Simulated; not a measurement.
# Cl2B2N2H10, r2SCAN: a self-consistent calculation at fixed positions

Program: an electronic-structure code (development build), plane waves with its own PAW datasets. The cell is strained, with displaced atoms. It was generated, and needn't be a real material.

## Input

Lengths are in Å, energies in eV and positions fractional. Keys for the starting density, mixing and convergence are left out.

```yaml
crystal:
  lattice:
    - [3.417807, 3.000987, -0.071653]
    - [3.425604, -3.009811, -0.018294]
    - [0.111263, 0.074695, -8.267122]
  atoms:
    - { symbol: Cl, position: [0.659189, 0.346796, 0.157316] }
    - { symbol: Cl, position: [0.342353, 0.656926, 0.651648] }
    - { symbol: B, position: [0.853223, 0.141055, 0.97417] }
    - { symbol: B, position: [0.147549, 0.857348, 0.47966] }
    - { symbol: "N", position: [0.105091, 0.897347, 0.044926] }
    - { symbol: "N", position: [0.893213, 0.105234, 0.546488] }
    - { symbol: H, position: [0.973391, 0.317898, 0.908065] }
    - { symbol: H, position: [0.027065, 0.683679, 0.405302] }
    - { symbol: H, position: [0.683699, 0.027958, 0.910993] }
    - { symbol: H, position: [0.312672, 0.971873, 0.407656] }
    - { symbol: H, position: [0.213045, 0.785218, 0.951286] }
    - { symbol: H, position: [0.789138, 0.212287, 0.451984] }
    - { symbol: H, position: [0.013752, 0.7433, 0.114655] }
    - { symbol: H, position: [0.990417, 0.254023, 0.616747] }
    - { symbol: H, position: [0.262022, 0.989694, 0.11803] }
    - { symbol: H, position: [0.739937, 0.010632, 0.615084] }
kpoints:
  mp_grid: { grid: [4, 4, 2], shift: [0.5, 0.5, 0.5] }
magnetization:
  spin_polarized: false
scf:
  occupations: { method: fermi_dirac }
hamiltonian:
  pseudopotentials: { kind: paw }
  xc: r2scan
basis:
  ecutwfc: 500
```

## Result

- Free energy: -3417.1960 eV per cell, -213.5748 eV per atom (its zero depends on the PAW datasets)
- Energy extrapolated to zero smearing: -3417.1960 eV per cell
- Valence electrons: 40
- k-points at the start of the run: 16
- Spin: not polarised

Electrons near each atom are the smooth valence density's integral over a sphere (radii in Å: Cl 1.28, B 1.15, N 1.02, H 0.66). The spheres may overlap, only waves up to 11 Å⁻¹ are summed, and the values aren't ionic charges.

| Atom | Electrons |
|---|---|
| Cl 1 | 6.31 |
| Cl 2 | 6.33 |
| B 3 | 3.68 |
| B 4 | 3.72 |
| N 5 | 5.55 |
| N 6 | 5.59 |
| H 7 | 0.85 |
| H 8 | 0.81 |
| H 9 | 0.87 |
| H 10 | 0.87 |
| H 11 | 0.96 |
| H 12 | 0.95 |
| H 13 | 0.93 |
| H 14 | 0.90 |
| H 15 | 0.84 |
| H 16 | 0.94 |

Long-wave Fourier components of the smooth valence density, as its integral over the cell times exp(-iG·r), in electrons:

| h k l | d, Å | Re | Im |
|---|---|---|---|
| 0 0 1 | 8.264 | -0.18 | -0.04 |
| 0 1 0 | 4.522 | 6.17 | 0.03 |
| 1 0 0 | 4.509 | 6.18 | 0.03 |
| 0 0 2 | 4.132 | 9.83 | -11.2 |
| 1 0 1 | 4.011 | 3.24 | 2.07 |
| 0 1 1 | 3.974 | -2.99 | -1.71 |
| 0 1 -1 | 3.960 | 3.06 | -2.05 |
| 1 0 -1 | 3.907 | -2.92 | 1.81 |
| 1 1 0 | 3.421 | 19.4 | -0.15 |
| 1 1 1 | 3.191 | -0.29 | -0.04 |
| 1 1 -1 | 3.131 | 0.01 | -0.05 |
| 1 0 2 | 3.094 | 8.27 | 1.07 |
| 0 1 2 | 3.057 | 8.54 | 1.46 |
| 0 1 -2 | 3.044 | 8.29 | -1.05 |

This state isn't known to be the ground state.
